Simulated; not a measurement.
# Co5Nd2B4, PBE: a self-consistent calculation at fixed positions

Program: an electronic-structure code (development build), plane waves with its own PAW datasets. The cell is a known structure type with other elements put in, then strained and with its atoms displaced. It was generated, and needn't be a real material.

## Input

Lengths are in Å, energies in eV and positions fractional. Keys for the starting density, mixing and convergence are left out.

```yaml
crystal:
  lattice:
    - [-0.077806, 5.093288, 0.009522]
    - [5.01106, -2.621313, -0.069037]
    - [0.994082, 2.521951, -5.54506]
  atoms:
    - { symbol: Co, position: [0.462201, 0.470821, 0.50749] }
    - { symbol: Nd, position: [0.081255, 0.795062, 0.657662] }
    - { symbol: Nd, position: [0.889699, 0.188551, 0.378789] }
    - { symbol: Co, position: [0.437248, 0.249616, 0.909266] }
    - { symbol: Co, position: [0.004067, 0.663853, 0.146949] }
    - { symbol: Co, position: [0.555397, 0.738904, 0.113675] }
    - { symbol: Co, position: [0.913517, 0.257384, 0.859509] }
    - { symbol: B, position: [0.460958, 0.032446, 0.182237] }
    - { symbol: B, position: [0.535185, 0.967636, 0.858928] }
    - { symbol: B, position: [0.366724, 0.584718, 0.830003] }
    - { symbol: B, position: [0.61976, 0.411691, 0.163451] }
kpoints:
  mp_grid: { grid: [5, 4, 3], shift: [0.0, 0.5, 0.0] }
magnetization:
  spin_polarized: false
scf:
  occupations: { method: fermi_dirac }
  lower_state_search: "off"
hamiltonian:
  pseudopotentials: { kind: paw }
  xc: pbe
basis:
  ecutwfc: 420
```

## Result

- Free energy: -40915.8460 eV per cell, -3719.6224 eV per atom (its zero depends on the PAW datasets)
- Energy extrapolated to zero smearing: -40915.2719 eV per cell
- Valence electrons: 125
- k-points at the start of the run: 30
- Spin: not polarised

Electrons near each atom are the smooth valence density's integral over a sphere (radii in Å: Co 1.39, Nd 1.40, B 1.15). The spheres may overlap, only waves up to 11 Å⁻¹ are summed, and the values aren't ionic charges.

| Atom | Electrons |
|---|---|
| Co 1 | 16.94 |
| Nd 2 | 11.61 |
| Nd 3 | 11.63 |
| Co 4 | 17.21 |
| Co 5 | 17.23 |
| Co 6 | 17.17 |
| Co 7 | 17.36 |
| B 8 | 3.09 |
| B 9 | 3.40 |
| B 10 | 2.91 |
| B 11 | 3.39 |

Long-wave Fourier components of the smooth valence density, as its integral over the cell times exp(-iG·r), in electrons:

| h k l | d, Å | Re | Im |
|---|---|---|---|
| 0 0 1 | 5.536 | 19.4 | -0.12 |
| 0 1 0 | 4.875 | -17.1 | -4.62 |
| 1 -1 0 | 4.371 | 2.29 | 0.24 |
| 1 0 1 | 4.267 | 6.03 | 6.57 |
| 1 -1 1 | 4.089 | -7.99 | -2.98 |
| 0 1 1 | 4.075 | 27.8 | 5.85 |
| 1 0 0 | 4.018 | -5.96 | 4.28 |
| 0 1 -1 | 3.348 | -17.6 | -3.81 |
| 1 -1 -1 | 3.013 | -15.5 | -2.57 |
| 1 0 2 | 2.973 | -28.3 | -3.50 |
| 1 -2 0 | 2.807 | -18.4 | 4.31 |
| 0 0 2 | 2.768 | 8.59 | -1.16 |
| 1 -1 2 | 2.747 | 6.89 | -2.05 |
| 1 1 1 | 2.730 | -26.4 | 4.57 |

This state isn't known to be the ground state.
